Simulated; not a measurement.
# Au2Cl6Br, PBE: a self-consistent calculation at fixed positions

Program: an electronic-structure code (development build), plane waves with its own PAW datasets. The cell is a crystal's, with a point defect. It was generated, and needn't be a real material.

## Input

Lengths are in Å, energies in eV and positions fractional. Keys for the starting density, mixing and convergence are left out.

```yaml
crystal:
  lattice:
    - [5.033498, 0.0718, 0.012152]
    - [0.886613, 5.335392, 0.021987]
    - [1.616781, 2.316618, 7.327098]
  atoms:
    - { symbol: Au, position: [0.17502, 0.538723, 0.194486] }
    - { symbol: Au, position: [0.805852, 0.514155, 0.813561] }
    - { symbol: Cl, position: [0.890525, 0.214897, 0.155129] }
    - { symbol: Cl, position: [0.129829, 0.774951, 0.83196] }
    - { symbol: Cl, position: [0.213778, 0.20146, 0.470269] }
    - { symbol: Cl, position: [0.744353, 0.740611, 0.534265] }
    - { symbol: Cl, position: [0.472482, 0.765203, 0.207363] }
    - { symbol: Cl, position: [0.539487, 0.243772, 0.779473] }
    - { symbol: Br, position: [0.53593, 0.393582, 0.420167] }
kpoints:
  mp_grid: { grid: [4, 4, 3], shift: [0.0, 0.0, 0.5] }
magnetization:
  spin_polarized: false
scf:
  occupations: { method: fermi_dirac }
  lower_state_search: "off"
hamiltonian:
  pseudopotentials: { kind: paw }
  xc: pbe
basis:
  ecutwfc: 420
```

## Result

- Free energy: -35553.7163 eV per cell, -3950.4129 eV per atom (its zero depends on the PAW datasets)
- Energy extrapolated to zero smearing: -35553.6253 eV per cell
- Valence electrons: 87
- k-points at the start of the run: 26
- Spin: not polarised

Electrons near each atom are the smooth valence density's integral over a sphere (radii in Å: Au 1.40, Cl 1.28, Br 1.40). The spheres may overlap, only waves up to 11 Å⁻¹ are summed, and the values aren't ionic charges.

| Atom | Electrons |
|---|---|
| Au 1 | 18.07 |
| Au 2 | 17.95 |
| Cl 3 | 6.18 |
| Cl 4 | 6.19 |
| Cl 5 | 6.52 |
| Cl 6 | 6.33 |
| Cl 7 | 6.52 |
| Cl 8 | 6.26 |
| Br 9 | 6.62 |

Long-wave Fourier components of the smooth valence density, as its integral over the cell times exp(-iG·r), in electrons:

| h k l | d, Å | Re | Im |
|---|---|---|---|
| 0 0 1 | 7.315 | 4.75 | -2.51 |
| 0 1 0 | 5.073 | -30.7 | 2.51 |
| 0 1 1 | 4.924 | -7.69 | 5.05 |
| 1 0 0 | 4.885 | 6.13 | 1.80 |
| 1 0 1 | 4.414 | -14.2 | -0.26 |
| 1 1 1 | 3.940 | 17.6 | -3.28 |
| 1 0 -1 | 3.784 | 29.3 | 0.18 |
| 1 1 0 | 3.745 | -5.15 | -0.21 |
| 0 1 -1 | 3.680 | -7.43 | 2.70 |
| 0 0 2 | 3.657 | -21.4 | 2.81 |
| 0 1 2 | 3.513 | 19.6 | -7.65 |
| 1 -1 0 | 3.329 | -8.05 | -4.96 |
| 1 1 2 | 3.246 | 4.75 | -2.60 |
| 1 0 2 | 3.192 | -13.0 | -1.58 |

This state isn't known to be the ground state.
